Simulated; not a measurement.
# KSe4SnCu2, a composed functional: a self-consistent calculation at fixed positions

Program: an electronic-structure code (development build), plane waves with its own PAW datasets. The cell is a known structure type with other elements put in, at an estimated volume. It was generated, and needn't be a real material.

## Input

Lengths are in Å, energies in eV and positions fractional. Keys for the starting density, mixing and convergence are left out.

```yaml
crystal:
  lattice:
    - [0.0, 5.96286, 0.0]
    - [5.96286, 0.0, 0.0]
    - [2.98143, 2.98143, -5.952024]
  atoms:
    - { symbol: K, position: [0.0, 0.0, 0.0] }
    - { symbol: Se, position: [0.3702, 0.3702, 0.7384] }
    - { symbol: Se, position: [0.6298, 0.1086, 0.2616] }
    - { symbol: Se, position: [0.8914, 0.8914, 0.7384] }
    - { symbol: Se, position: [0.1086, 0.6298, 0.2616] }
    - { symbol: Sn, position: [0.5, 0.5, 0.0] }
    - { symbol: Cu, position: [0.75, 0.25, 0.5] }
    - { symbol: Cu, position: [0.25, 0.75, 0.5] }
kpoints:
  mp_grid: { grid: [4, 4, 3], shift: [0.5, 0.5, 0.0] }
magnetization:
  spin_polarized: false
scf:
  occupations: { method: fermi_dirac }
  lower_state_search: "off"
hamiltonian:
  pseudopotentials: { kind: paw }
  xc: { exchange: r2scan, correlation: pbe }
basis:
  ecutwfc: 500
```

## Result

- Free energy: -42753.0826 eV per cell, -5344.1353 eV per atom (its zero depends on the PAW datasets)
- Energy extrapolated to zero smearing: -42752.9777 eV per cell
- Valence electrons: 125
- k-points at the start of the run: 16
- Spin: not polarised

Electrons near each atom are the smooth valence density's integral over a sphere (radii in Å: K 1.40, Se 1.40, Sn 1.40, Cu 1.40). The spheres may overlap, only waves up to 11 Å⁻¹ are summed, and the values aren't ionic charges.

| Atom | Electrons |
|---|---|
| K 1 | 8.37 |
| Se 2 | 15.11 |
| Se 3 | 15.11 |
| Se 4 | 15.11 |
| Se 5 | 15.11 |
| Sn 6 | 12.10 |
| Cu 7 | 18.30 |
| Cu 8 | 18.30 |

Long-wave Fourier components of the smooth valence density, as its integral over the cell times exp(-iG·r), in electrons:

| h k l | d, Å | Re | Im |
|---|---|---|---|
| 0 0 1 | 5.952 | -20.1 | 0.00 |
| 0 1 0 | 5.331 | -1.52 | 0.00 |
| 0 1 1 | 5.331 | -1.52 | 0.00 |
| 1 0 0 | 5.331 | -1.52 | 0.00 |
| 1 0 1 | 5.331 | -1.52 | 0.00 |
| 1 1 1 | 4.216 | -15.9 | 0.00 |
| 1 -1 0 | 4.216 | -15.9 | 0.00 |
| 1 1 0 | 3.441 | 45.3 | 47.1 |
| 1 1 2 | 3.441 | 45.3 | -47.1 |
| 1 -1 1 | 3.441 | 45.3 | 47.1 |
| 1 -1 -1 | 3.441 | 45.3 | -47.1 |
| 0 1 2 | 3.303 | -5.42 | 0.00 |
| 0 1 -1 | 3.303 | -5.42 | 0.00 |
| 1 0 2 | 3.303 | -5.42 | 0.00 |

This state isn't known to be the ground state.
